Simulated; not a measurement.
# NdB2Ru3, HSE06: a self-consistent calculation at fixed positions

Program: an electronic-structure code (development build), plane waves with its own PAW datasets. The cell is strained, with displaced atoms. It was generated, and needn't be a real material.

## Input

Lengths are in Å, energies in eV and positions fractional. Keys for the starting density, mixing and convergence are left out.

```yaml
crystal:
  lattice:
    - [5.578078, -0.026001, -0.018393]
    - [-2.811556, 4.826358, 0.012719]
    - [-0.009997, 0.002211, 3.052715]
  atoms:
    - { symbol: Nd, position: [0.988883, 0.990287, 0.015631] }
    - { symbol: B, position: [0.314663, 0.639617, 0.993778] }
    - { symbol: B, position: [0.649083, 0.348808, 0.989762] }
    - { symbol: Ru, position: [0.496382, 0.983842, 0.521677] }
    - { symbol: Ru, position: [0.477893, 0.492373, 0.525373] }
    - { symbol: Ru, position: [0.999537, 0.506467, 0.495263] }
kpoints:
  mp_grid: { grid: [2, 2, 4], shift: [0, 0, 0] }
magnetization:
  spin_polarized: false
scf:
  occupations: { method: gaussian, width: 0.0651 }
hamiltonian:
  pseudopotentials: { kind: paw }
  xc: hse06
basis:
  ecutwfc: 420
```

## Result

The hybrid ran on the mesh above. Its free energy and density were then corrected to a 4×4×6 mesh, by adding the change that a PBE run showed between the two meshes.

- Free energy: -25286.4475 eV per cell, -4214.4079 eV per atom (its zero depends on the PAW datasets)
- Valence electrons: 68
- k-points at the start of the run: 12
- Spin: not polarised

Electrons near each atom are the smooth valence density's integral over a sphere (radii in Å: Nd 1.40, B 1.15, Ru 1.40). The spheres may overlap, only waves up to 11 Å⁻¹ are summed, and the values aren't ionic charges.

| Atom | Electrons |
|---|---|
| Nd 1 | 11.54 |
| B 2 | 3.19 |
| B 3 | 2.96 |
| Ru 4 | 15.35 |
| Ru 5 | 15.62 |
| Ru 6 | 15.47 |

Long-wave Fourier components of the smooth valence density, as its integral over the cell times exp(-iG·r), in electrons:

| h k l | d, Å | Re | Im |
|---|---|---|---|
| 1 -1 0 | 4.846 | -4.68 | 1.62 |
| 0 1 0 | 4.813 | -5.74 | 1.75 |
| 1 0 0 | 4.807 | -5.08 | -1.62 |
| 0 0 1 | 3.053 | -19.8 | 2.14 |
| 1 -2 0 | 2.793 | -0.92 | 1.78 |
| 2 -1 0 | 2.789 | -0.81 | -2.05 |
| 1 1 0 | 2.770 | -1.18 | 1.99 |
| 1 -1 -1 | 2.590 | 12.9 | -0.93 |
| 1 0 -1 | 2.583 | 11.9 | 4.81 |
| 0 1 1 | 2.580 | 12.1 | -1.04 |
| 0 1 -1 | 2.576 | 12.1 | 0.04 |
| 1 -1 1 | 2.575 | 12.4 | -1.13 |
| 1 0 1 | 2.571 | 12.3 | -1.74 |
| 2 -2 0 | 2.423 | 26.0 | 0.71 |

A later search on this cell and these settings reached a lower state, so the state above isn't the ground state.
